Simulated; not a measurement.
# NbFe2P4, PBEsol: a self-consistent calculation at fixed positions

Program: an electronic-structure code (development build), plane waves with its own PAW datasets. The cell is a known structure type with other elements put in, then strained and with its atoms displaced. It was generated, and needn't be a real material.

## Input

Lengths are in Å, energies in eV and positions fractional. Keys for the starting density, mixing and convergence are left out.

```yaml
crystal:
  lattice:
    - [3.969956, 0.074061, -0.002199]
    - [-1.920839, 3.392821, 0.044651]
    - [-0.048145, -2.163397, 9.682909]
  atoms:
    - { symbol: Nb, position: [0.983501, 0.993836, 0.995895], spin: 1, spin_axis: [0.44448, -0.1874, 0.87597] }
    - { symbol: Fe, position: [0.244062, 0.45841, 0.654848], spin: 4, spin_axis: [0.44978, 0.2026, -0.86986] }
    - { symbol: Fe, position: [0.838251, 0.614877, 0.356384], spin: 4, spin_axis: [0.44448, -0.1874, 0.87597] }
    - { symbol: P, position: [0.122029, 0.275529, 0.386271] }
    - { symbol: P, position: [0.880919, 0.721085, 0.608033] }
    - { symbol: P, position: [0.279945, 0.578195, 0.877945] }
    - { symbol: P, position: [0.681968, 0.419676, 0.1223] }
kpoints:
  mp_grid: { grid: [5, 5, 2], shift: [0.0, 0.5, 0.5] }
magnetization:
  noncollinear: true
  spin_orbit: false
scf:
  occupations: { method: fermi_dirac }
hamiltonian:
  pseudopotentials: { kind: paw }
  xc: pbesol
basis:
  ecutwfc: 420
```

## Result

- Free energy: -16352.5995 eV per cell, -2336.0856 eV per atom (its zero depends on the PAW datasets)
- Energy extrapolated to zero smearing: -16352.4806 eV per cell
- Valence electrons: 65
- k-points at the start of the run: 25
- Spin: spinor wavefunctions
- Total spin moment of the cell: about (0.0, 0.0, 0.1) μB

Electrons near each atom are the smooth valence density's integral over a sphere (radii in Å: Nb 1.40, Fe 1.40, P 1.39). The spheres may overlap, only waves up to 11 Å⁻¹ are summed, and the values aren't ionic charges. The spin moments are the program's own, under a smooth weight round each atom that overlaps its neighbours', so an atom can show some of a neighbour's spin and they needn't add up to the total.

| Atom | Electrons | Spin moment (x, y, z), μB |
|---|---|---|
| Nb 1 | 11.27 | 0.00, -0.01, 0.04 |
| Fe 2 | 15.92 | 0.03, 0.33, -1.46 |
| Fe 3 | 15.98 | -0.02, -0.33, 1.46 |
| P 4 | 4.57 | 0.00, 0.00, 0.01 |
| P 5 | 4.54 | 0.00, 0.00, 0.01 |
| P 6 | 4.74 | 0.00, 0.01, -0.02 |
| P 7 | 4.58 | 0.00, 0.00, 0.00 |

Long-wave Fourier components of the smooth valence density, as its integral over the cell times exp(-iG·r), in electrons:

| h k l | d, Å | Re | Im |
|---|---|---|---|
| 0 0 1 | 9.710 | -6.58 | 0.82 |
| 0 0 2 | 4.855 | 2.86 | 1.13 |
| 1 0 0 | 3.471 | 16.5 | -1.22 |
| 0 1 -1 | 3.394 | 12.9 | -0.58 |
| 1 0 -1 | 3.386 | -19.2 | 5.19 |
| 1 -1 0 | 3.363 | 13.6 | 0.21 |
| 0 1 0 | 3.355 | -17.8 | 5.16 |
| 1 -1 1 | 3.282 | -17.2 | 1.67 |
| 0 0 3 | 3.236 | 28.9 | -1.74 |
| 1 0 1 | 3.162 | 18.4 | -3.04 |
| 1 -1 -1 | 3.082 | 21.1 | 0.76 |
| 0 1 -2 | 3.071 | 21.2 | -2.60 |
| 0 1 1 | 2.987 | 21.4 | -5.08 |
| 1 0 -2 | 2.980 | 19.9 | -3.48 |

This state isn't known to be the ground state.
